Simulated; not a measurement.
# K2Cu2F6, PBE: a self-consistent calculation at fixed positions

Program: an electronic-structure code (development build), plane waves with its own PAW datasets. The cell is strained, with displaced atoms. It was generated, and needn't be a real material.

## Input

Lengths are in Å, energies in eV and positions fractional. Keys for the starting density, mixing and convergence are left out.

```yaml
crystal:
  lattice:
    - [-2.72502, 2.797934, 3.70185]
    - [2.916958, -2.776651, 3.829207]
    - [2.818648, 2.870279, -3.685967]
  atoms:
    - { symbol: K, position: [0.250637, 0.250178, 0.989805] }
    - { symbol: K, position: [0.755925, 0.750343, 0.003653] }
    - { symbol: Cu, position: [0.493494, 0.995317, 0.502443] }
    - { symbol: Cu, position: [0.007912, 0.50326, 0.505833] }
    - { symbol: F, position: [0.742871, 0.249508, 0.495449] }
    - { symbol: F, position: [0.251896, 0.759099, 0.491057] }
    - { symbol: F, position: [0.733748, 0.207671, 0.941326] }
    - { symbol: F, position: [0.215376, 0.267506, 0.495958] }
    - { symbol: F, position: [0.281156, 0.779628, 0.052998] }
    - { symbol: F, position: [0.773846, 0.726348, 0.499326] }
kpoints:
  mp_grid: { grid: [4, 4, 5], shift: [0.0, 0.0, 0.0] }
magnetization:
  spin_polarized: false
scf:
  occupations: { method: fermi_dirac }
  lower_state_search: "off"
hamiltonian:
  pseudopotentials: { kind: paw }
  xc: pbe
basis:
  ecutwfc: 420
```

## Result

- Free energy: -21179.2675 eV per cell, -2117.9268 eV per atom (its zero depends on the PAW datasets)
- Energy extrapolated to zero smearing: -21179.2311 eV per cell
- Valence electrons: 98
- k-points at the start of the run: 42
- Spin: not polarised

Electrons near each atom are the smooth valence density's integral over a sphere (radii in Å: K 1.40, Cu 1.40, F 0.96). The spheres may overlap, only waves up to 11 Å⁻¹ are summed, and the values aren't ionic charges.

| Atom | Electrons |
|---|---|
| K 1 | 7.85 |
| K 2 | 7.85 |
| Cu 3 | 19.83 |
| Cu 4 | 19.58 |
| F 5 | 6.74 |
| F 6 | 6.79 |
| F 7 | 6.75 |
| F 8 | 6.77 |
| F 9 | 6.74 |
| F 10 | 6.75 |

Long-wave Fourier components of the smooth valence density, as the integral over the cell of the density times exp(-iG·r), in electrons:

| h k l | d, Å | Re | Im |
|---|---|---|---|
| 0 1 0 | 4.672 | 1.60 | 0.89 |
| 1 0 0 | 4.536 | 0.31 | -1.31 |
| 0 1 -1 | 4.516 | -0.91 | -0.43 |
| 1 0 -1 | 4.451 | 0.49 | 0.91 |
| 0 0 1 | 4.096 | -32.5 | 0.59 |
| 1 -1 0 | 3.964 | -32.2 | 0.74 |
| 1 1 -1 | 3.762 | 31.4 | 2.13 |
| 1 -1 -1 | 2.864 | 28.6 | 1.14 |
| 1 -1 1 | 2.833 | 27.9 | 0.36 |
| 1 1 0 | 2.826 | -27.7 | -0.53 |
| 0 2 -1 | 2.773 | -27.1 | -2.17 |
| 1 1 -2 | 2.718 | -26.9 | -2.51 |
| 2 0 -1 | 2.687 | -26.7 | 1.65 |
| 0 1 1 | 2.486 | 6.63 | -0.58 |

This state isn't known to be the ground state.
